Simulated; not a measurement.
# V2Eu4Li2, r2SCAN: a self-consistent calculation at fixed positions

Program: an electronic-structure code (development build), plane waves with its own PAW datasets. The cell is a known structure type with other elements put in, at an estimated volume. It was generated, and needn't be a real material.

## Input

Lengths are in Å, energies in eV and positions fractional. Keys for the starting density, mixing and convergence are left out.

```yaml
crystal:
  lattice:
    - [1.93792493, 3.3565796, 0.0]
    - [-3.87584985, 6.71315921, 0.0]
    - [0.0, 0.0, 6.75133448]
  atoms:
    - { symbol: V, position: [0.0, 0.0, 0.0] }
    - { symbol: V, position: [0.0, 0.5, 0.0] }
    - { symbol: Eu, position: [0.3333, 0.1667, 0.2247] }
    - { symbol: Eu, position: [0.3333, 0.6667, 0.2247] }
    - { symbol: Eu, position: [0.6667, 0.3333, 0.7753] }
    - { symbol: Eu, position: [0.6667, 0.8333, 0.7753] }
    - { symbol: Li, position: [0.0, 0.0, 0.5] }
    - { symbol: Li, position: [0.0, 0.5, 0.5] }
kpoints:
  mp_grid: { grid: [5, 3, 3], shift: [0.0, 0.5, 0.5] }
magnetization:
  spin_polarized: true
scf:
  occupations: { method: fermi_dirac, width: 0.0118 }
hamiltonian:
  pseudopotentials: { kind: paw }
  xc: r2scan
basis:
  ecutwfc: 500
```

## Result

- Free energy: -41357.7485 eV per cell, -5169.7186 eV per atom (its zero depends on the PAW datasets)
- Energy extrapolated to zero smearing: -41357.7470 eV per cell
- Valence electrons: 100
- k-points at the start of the run: 23 (the crystal's symmetry wasn't imposed)
- Spin: collinear
- Total spin moment of the cell: about 0.0 μB

Electrons near each atom are the smooth valence density's integral over a sphere (radii in Å: V 1.40, Eu 1.40, Li 1.40). The spheres may overlap, only waves up to 11 Å⁻¹ are summed, and the values aren't ionic charges. The spin moments are the program's own, from other spheres that don't overlap.

| Atom | Electrons | Spin moment, μB |
|---|---|---|
| V 1 | 12.36 | 2.38 |
| V 2 | 12.36 | -2.38 |
| Eu 3 | 15.08 | 6.79 |
| Eu 4 | 15.07 | 6.72 |
| Eu 5 | 15.08 | -6.79 |
| Eu 6 | 15.07 | -6.72 |
| Li 7 | 2.78 | 0.00 |
| Li 8 | 2.78 | 0.00 |

Long-wave Fourier components of the smooth valence density, as its integral over the cell times exp(-iG·r), in electrons:

| h k l | d, Å | Re | Im |
|---|---|---|---|
| 0 0 1 | 6.751 | 27.9 | 0.00 |
| 0 1 1 | 4.760 | 0.00 | 0.06 |
| 0 1 -1 | 4.760 | 0.00 | -0.05 |
| 0 0 2 | 3.376 | -18.6 | 0.00 |
| 1 1 1 | 3.361 | 0.00 | 0.03 |
| 1 1 -1 | 3.361 | 0.00 | -0.03 |
| 0 2 0 | 3.357 | 0.67 | 0.00 |
| 1 0 0 | 3.357 | 0.66 | 0.00 |
| 1 2 0 | 3.357 | 0.67 | 0.00 |
| 0 1 2 | 3.016 | 0.00 | -0.03 |
| 0 1 -2 | 3.016 | 0.00 | 0.11 |
| 0 2 1 | 3.006 | -23.1 | 0.00 |
| 0 2 -1 | 3.006 | 43.2 | 0.00 |
| 1 0 1 | 3.006 | -23.1 | 0.00 |

This state isn't known to be the ground state.
